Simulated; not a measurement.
# RuZr, PBE with spin-orbit coupling: a self-consistent calculation at fixed positions

Program: an electronic-structure code (development build), plane waves with its own PAW datasets. The cell matches entry 1527321 of the Crystallography Open Database, at 1.043 times its volume per atom.

## Input

Lengths are in Å, energies in eV and positions fractional. Keys for the starting density, mixing and convergence are left out.

```yaml
crystal:
  lattice:
    - [3.298787, 0.0, 0.0]
    - [0.0, 3.298787, 0.0]
    - [0.0, 0.0, 3.298787]
  atoms:
    - { symbol: Ru, position: [0.0, 0.0, 0.0], spin: 2, spin_axis: [0.0, 0.0, 1.0] }
    - { symbol: Zr, position: [0.5, 0.5, 0.5] }
kpoints:
  mp_grid: { grid: [6, 6, 6], shift: [0.0, 0.0, 0.0] }
magnetization:
  noncollinear: true
  spin_orbit: true
scf:
  occupations: { method: fermi_dirac }
hamiltonian:
  pseudopotentials: { kind: paw_fr }
  xc: pbe
basis:
  ecutwfc: 420
```

## Result

- Free energy: -10066.2071 eV per cell, -5033.1035 eV per atom (its zero depends on the PAW datasets)
- Energy extrapolated to zero smearing: -10066.1867 eV per cell
- Valence electrons: 28
- k-points at the start of the run: 40
- Spin: spinor wavefunctions, with every site's spin moment under 0.01 μB

Electrons near each atom are the smooth valence density's integral over a sphere (radii in Å: Ru 1.40, Zr 1.40). The spheres may overlap, only waves up to 11 Å⁻¹ are summed, and the values aren't ionic charges.

| Atom | Electrons |
|---|---|
| Ru 1 | 15.16 |
| Zr 2 | 10.12 |

Long-wave Fourier components of the smooth valence density, as its integral over the cell times exp(-iG·r), in electrons:

| h k l | d, Å | Re | Im |
|---|---|---|---|
| 0 0 1 | 3.299 | 3.93 | 0.00 |
| 0 1 0 | 3.299 | 3.93 | 0.00 |
| 1 0 0 | 3.299 | 3.93 | 0.00 |
| 0 1 1 | 2.333 | 11.4 | 0.00 |
| 0 1 -1 | 2.333 | 11.4 | 0.00 |
| 1 0 1 | 2.333 | 11.4 | 0.00 |
| 1 0 -1 | 2.333 | 11.4 | 0.00 |
| 1 1 0 | 2.333 | 11.4 | 0.00 |
| 1 -1 0 | 2.333 | 11.4 | 0.00 |
| 1 1 1 | 1.905 | 2.38 | 0.00 |
| 1 1 -1 | 1.905 | 2.38 | 0.00 |
| 1 -1 1 | 1.905 | 2.38 | 0.00 |
| 1 -1 -1 | 1.905 | 2.38 | 0.00 |
| 0 0 2 | 1.649 | 5.85 | 0.00 |

This state isn't known to be the ground state.
